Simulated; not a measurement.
# Pd4Sb4S4, PBE: a self-consistent calculation at fixed positions

Program: an electronic-structure code (development build), plane waves with its own PAW datasets. The cell is a known structure type with other elements put in, then strained and with its atoms displaced. It was generated, and needn't be a real material.

## Input

Lengths are in Å, energies in eV and positions fractional. Keys for the starting density, mixing and convergence are left out.

```yaml
crystal:
  lattice:
    - [6.272627, -0.042002, -0.04121]
    - [-0.042002, 6.311192, -0.131259]
    - [-0.04121, -0.131259, 6.256401]
  atoms:
    - { symbol: Pd, position: [0.003981, 0.99371, 0.002269] }
    - { symbol: Pd, position: [0.498806, 0.004065, 0.497559] }
    - { symbol: Pd, position: [0.493078, 0.499112, 0.999379] }
    - { symbol: Pd, position: [0.006791, 0.504831, 0.496913] }
    - { symbol: Sb, position: [0.624979, 0.618842, 0.627474] }
    - { symbol: Sb, position: [0.884981, 0.378825, 0.132096] }
    - { symbol: Sb, position: [0.119145, 0.872836, 0.375494] }
    - { symbol: Sb, position: [0.373264, 0.120723, 0.877003] }
    - { symbol: S, position: [0.380229, 0.371236, 0.375251] }
    - { symbol: S, position: [0.120494, 0.611592, 0.881651] }
    - { symbol: S, position: [0.880603, 0.119274, 0.627922] }
    - { symbol: S, position: [0.609952, 0.874433, 0.108702] }
kpoints:
  mp_grid: { grid: [3, 3, 3], shift: [0.0, 0.5, 0.0] }
magnetization:
  spin_polarized: false
scf:
  occupations: { method: gaussian, width: 0.0243 }
  lower_state_search: "off"
hamiltonian:
  pseudopotentials: { kind: paw }
  xc: pbe
basis:
  ecutwfc: 420
```

## Result

- Free energy: -57441.8174 eV per cell, -4786.8181 eV per atom (its zero depends on the PAW datasets)
- Energy extrapolated to zero smearing: -57441.8161 eV per cell
- Valence electrons: 156
- k-points at the start of the run: 14
- Spin: not polarised

Electrons near each atom are the smooth valence density's integral over a sphere (radii in Å: Pd 1.40, Sb 1.40, S 1.32). The spheres may overlap, only waves up to 11 Å⁻¹ are summed, and the values aren't ionic charges.

| Atom | Electrons |
|---|---|
| Pd 1 | 17.39 |
| Pd 2 | 17.36 |
| Pd 3 | 17.40 |
| Pd 4 | 17.46 |
| Sb 5 | 13.03 |
| Sb 6 | 13.08 |
| Sb 7 | 13.10 |
| Sb 8 | 13.10 |
| S 9 | 5.24 |
| S 10 | 5.26 |
| S 11 | 5.22 |
| S 12 | 5.25 |

Long-wave Fourier components of the smooth valence density, as its integral over the cell times exp(-iG·r), in electrons:

| h k l | d, Å | Re | Im |
|---|---|---|---|
| 0 1 0 | 6.307 | -0.52 | 0.60 |
| 1 0 0 | 6.272 | 0.76 | -2.51 |
| 0 0 1 | 6.252 | 0.35 | -0.78 |
| 0 1 -1 | 4.536 | 0.52 | -13.8 |
| 1 -1 0 | 4.478 | -0.02 | -15.3 |
| 1 0 -1 | 4.458 | 0.01 | 14.4 |
| 1 1 0 | 4.417 | -0.92 | -12.5 |
| 1 0 1 | 4.398 | -0.91 | -16.6 |
| 0 1 1 | 4.350 | 0.23 | -13.1 |
| 1 -1 1 | 3.676 | 33.5 | 11.4 |
| 1 1 -1 | 3.675 | 32.1 | 7.71 |
| 1 -1 -1 | 3.606 | 33.4 | -9.49 |
| 1 1 1 | 3.543 | 32.4 | -9.48 |
| 0 2 0 | 3.153 | 50.2 | -0.18 |

This state isn't known to be the ground state.
